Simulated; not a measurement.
# SeO4ZnPt, a composed functional: a self-consistent calculation at fixed positions

Program: an electronic-structure code (development build), plane waves with its own PAW datasets. The cell is a crystal's, with a point defect. It was generated, and needn't be a real material.

## Input

Lengths are in Å, energies in eV and positions fractional. Keys for the starting density, mixing and convergence are left out.

```yaml
crystal:
  lattice:
    - [0.039793, 3.842071, 3.901464]
    - [3.967061, 0.006061, 3.935196]
    - [4.00923, 3.917973, -0.036108]
  atoms:
    - { symbol: Se, position: [0.988991, 0.014053, 0.007119] }
    - { symbol: O, position: [0.888739, 0.894315, 0.861355] }
    - { symbol: O, position: [0.888986, 0.878244, 0.362021] }
    - { symbol: O, position: [0.372335, 0.857558, 0.882886] }
    - { symbol: O, position: [0.867773, 0.360983, 0.87418] }
    - { symbol: Zn, position: [0.745352, 0.754454, 0.746295] }
    - { symbol: Pt, position: [0.986108, 0.334156, 0.331235] }
kpoints:
  mp_grid: { grid: [4, 4, 4], shift: [0.0, 0.5, 0.5] }
magnetization:
  spin_polarized: false
scf:
  occupations: { method: fermi_dirac }
  lower_state_search: "off"
hamiltonian:
  pseudopotentials: { kind: paw }
  xc: { exchange: r2scan, correlation: pbesol }
basis:
  ecutwfc: 500
```

## Result

- Free energy: -23633.3946 eV per cell, -3376.1992 eV per atom (its zero depends on the PAW datasets)
- Energy extrapolated to zero smearing: -23633.3459 eV per cell
- Valence electrons: 70
- k-points at the start of the run: 32
- Spin: not polarised

Electrons near each atom are the smooth valence density's integral over a sphere (radii in Å: Se 1.40, O 0.95, Zn 1.40, Pt 1.40). The spheres may overlap, only waves up to 11 Å⁻¹ are summed, and the values aren't ionic charges.

| Atom | Electrons |
|---|---|
| Se 1 | 18.19 |
| O 2 | 5.87 |
| O 3 | 5.92 |
| O 4 | 5.91 |
| O 5 | 6.00 |
| Zn 6 | 13.27 |
| Pt 7 | 16.68 |

Long-wave Fourier components of the smooth valence density, as its integral over the cell times exp(-iG·r), in electrons:

| h k l | d, Å | Re | Im |
|---|---|---|---|
| 0 0 1 | 4.594 | 13.2 | 4.13 |
| 1 1 1 | 4.537 | 13.3 | -5.32 |
| 0 1 0 | 4.528 | 13.7 | 3.41 |
| 1 0 0 | 4.476 | 34.4 | 18.8 |
| 0 1 1 | 3.968 | -3.58 | 10.1 |
| 1 1 0 | 3.936 | -0.12 | -12.5 |
| 1 0 1 | 3.876 | -3.26 | -12.3 |
| 1 1 2 | 2.802 | 28.2 | 1.08 |
| 1 0 -1 | 2.795 | 12.2 | 9.53 |
| 1 2 1 | 2.794 | 28.3 | 0.05 |
| 0 1 -1 | 2.787 | 28.2 | -1.17 |
| 1 -1 0 | 2.744 | 11.8 | 10.6 |
| 2 1 1 | 2.737 | 11.3 | 8.82 |
| 0 1 2 | 2.404 | 12.1 | -3.72 |

This state isn't known to be the ground state.
